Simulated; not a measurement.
# Tl9Al3, a composed functional: a self-consistent calculation at fixed positions

Program: an electronic-structure code (development build), plane waves with its own PAW datasets. The cell is a slab in vacuum. It was generated, and needn't be a real material.

## Input

Lengths are in Å, energies in eV and positions fractional. Keys for the starting density, mixing and convergence are left out.

```yaml
crystal:
  lattice:
    - [4.523387, 0.0, 0.0]
    - [-0.043905, 4.620814, 0.0]
    - [0.0, 0.0, 28.64001814]
  atoms:
    - { symbol: Tl, position: [0.49318, 0.486939, 0.3791991] }
    - { symbol: Tl, position: [0.480426, 0.456567, 0.54226843] }
    - { symbol: Tl, position: [0.489482, 0.42261, 0.70321248] }
    - { symbol: Tl, position: [0.996251, 0.502018, 0.29678752] }
    - { symbol: Tl, position: [0.99943, 0.477283, 0.46091564] }
    - { symbol: Tl, position: [0.983281, 0.429973, 0.62165562] }
    - { symbol: Tl, position: [0.473435, 0.994958, 0.30176811] }
    - { symbol: Tl, position: [0.490538, 0.97134, 0.46481011] }
    - { symbol: Tl, position: [0.477164, 0.935494, 0.62436493] }
    - { symbol: Al, position: [0.996434, 0.994443, 0.3828767] }
    - { symbol: Al, position: [0.993014, 0.935135, 0.54354154] }
    - { symbol: Al, position: [0.980703, 0.922151, 0.70194876] }
kpoints:
  mp_grid: { grid: [4, 4, 1], shift: [0.0, 0.5, 0.0] }
magnetization:
  spin_polarized: false
scf:
  occupations: { method: fermi_dirac }
  lower_state_search: "off"
hamiltonian:
  pseudopotentials: { kind: paw }
  xc: { exchange: pbe, correlation: pbe }
efield:
  axis: 3
  dipole_correction: true
basis:
  ecutwfc: 420
```

## Result

- Free energy: -104606.0557 eV per cell, -8717.1713 eV per atom (its zero depends on the PAW datasets)
- Energy extrapolated to zero smearing: -104605.9591 eV per cell
- Valence electrons: 126
- k-points at the start of the run: 8
- Spin: not polarised

Electrons near each atom are the smooth valence density's integral over a sphere (radii in Å: Tl 1.40, Al 1.40). The spheres may overlap, only waves up to 11 Å⁻¹ are summed, and the values aren't ionic charges.

| Atom | Electrons |
|---|---|
| Tl 1 | 11.32 |
| Tl 2 | 11.34 |
| Tl 3 | 11.26 |
| Tl 4 | 11.25 |
| Tl 5 | 11.33 |
| Tl 6 | 11.34 |
| Tl 7 | 11.28 |
| Tl 8 | 11.33 |
| Tl 9 | 11.34 |
| Al 10 | 1.76 |
| Al 11 | 1.78 |
| Al 12 | 1.69 |

Long-wave Fourier components of the smooth valence density, as its integral over the cell times exp(-iG·r), in electrons:

| h k l | d, Å | Re | Im |
|---|---|---|---|
| 0 0 1 | 28.640 | -82.8 | -4.03 |
| 0 0 2 | 14.320 | 4.03 | -0.27 |
| 0 0 3 | 9.547 | 27.8 | 6.61 |
| 0 0 4 | 7.160 | -3.61 | -2.06 |
| 0 0 5 | 5.728 | -19.0 | -13.3 |
| 0 0 6 | 4.773 | 7.37 | 24.1 |
| 0 1 0 | 4.621 | -23.4 | -6.14 |
| 0 1 1 | 4.562 | 19.7 | 0.52 |
| 0 1 -1 | 4.562 | 11.1 | 6.23 |
| 1 0 0 | 4.523 | -24.2 | -4.21 |
| 1 0 1 | 4.468 | 15.5 | -2.12 |
| 1 0 -1 | 4.468 | 16.8 | 7.47 |
| 0 1 2 | 4.397 | -3.96 | 1.02 |
| 0 1 -2 | 4.397 | 2.03 | 1.48 |

This state isn't known to be the ground state.
